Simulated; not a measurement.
# F7K3Au2, a composed functional: a self-consistent calculation at fixed positions

Program: an electronic-structure code (development build), plane waves with its own PAW datasets. The cell is a known structure type with other elements put in, at an estimated volume. It was generated, and needn't be a real material.

## Input

Lengths are in Å, energies in eV and positions fractional. Keys for the starting density, mixing and convergence are left out.

```yaml
crystal:
  lattice:
    - [0.0, 4.204844, 0.0]
    - [4.204844, 0.0, 0.0]
    - [2.102422, 2.102422, -10.380583]
  atoms:
    - { symbol: F, position: [0.1898, 0.1898, 0.6204] }
    - { symbol: F, position: [0.8102, 0.8102, 0.3796] }
    - { symbol: K, position: [0.3171, 0.3171, 0.3658] }
    - { symbol: K, position: [0.6829, 0.6829, 0.6342] }
    - { symbol: K, position: [0.5, 0.5, 0.0] }
    - { symbol: F, position: [0.0942, 0.5942, 0.8116] }
    - { symbol: F, position: [0.5942, 0.0942, 0.8116] }
    - { symbol: F, position: [0.9058, 0.4058, 0.1884] }
    - { symbol: F, position: [0.4058, 0.9058, 0.1884] }
    - { symbol: F, position: [0.0, 0.0, 0.0] }
    - { symbol: Au, position: [0.0959, 0.0959, 0.8082] }
    - { symbol: Au, position: [0.9041, 0.9041, 0.1918] }
kpoints:
  mp_grid: { grid: [5, 5, 2], shift: [0.5, 0.5, 0.5] }
magnetization:
  spin_polarized: false
scf:
  occupations: { method: fermi_dirac }
  lower_state_search: "off"
hamiltonian:
  pseudopotentials: { kind: paw }
  xc: { exchange: { pbe: 0.59, rpbe: 0.41 }, correlation: pbe }
basis:
  ecutwfc: 420
```

## Result

- Free energy: -36592.1360 eV per cell, -3049.3447 eV per atom (its zero depends on the PAW datasets)
- Energy extrapolated to zero smearing: -36592.0954 eV per cell
- Valence electrons: 114
- k-points at the start of the run: 15
- Spin: not polarised

Electrons near each atom are the smooth valence density's integral over a sphere (radii in Å: F 0.96, K 1.40, Au 1.40). The spheres may overlap, only waves up to 11 Å⁻¹ are summed, and the values aren't ionic charges.

| Atom | Electrons |
|---|---|
| F 1 | 6.75 |
| F 2 | 6.75 |
| K 3 | 7.84 |
| K 4 | 7.84 |
| K 5 | 7.84 |
| F 6 | 6.75 |
| F 7 | 6.75 |
| F 8 | 6.75 |
| F 9 | 6.75 |
| F 10 | 6.79 |
| Au 11 | 18.33 |
| Au 12 | 18.33 |

Long-wave Fourier components of the smooth valence density, as its integral over the cell times exp(-iG·r), in electrons:

| h k l | d, Å | Re | Im |
|---|---|---|---|
| 0 0 1 | 10.381 | 17.5 | 0.00 |
| 0 0 2 | 5.190 | -29.7 | 0.00 |
| 0 1 0 | 4.121 | 23.0 | 0.00 |
| 0 1 1 | 4.121 | 23.0 | 0.00 |
| 1 0 0 | 4.121 | 23.0 | 0.00 |
| 1 0 1 | 4.121 | 23.0 | 0.00 |
| 0 1 2 | 3.594 | -5.90 | 0.00 |
| 0 1 -1 | 3.594 | -5.90 | 0.00 |
| 1 0 2 | 3.594 | -5.90 | 0.00 |
| 1 0 -1 | 3.594 | -5.90 | 0.00 |
| 0 0 3 | 3.460 | -16.4 | 0.00 |
| 1 1 1 | 2.973 | 32.8 | 0.00 |
| 1 -1 0 | 2.973 | 32.8 | 0.00 |
| 0 1 3 | 2.954 | -20.6 | 0.00 |

This state isn't known to be the ground state.
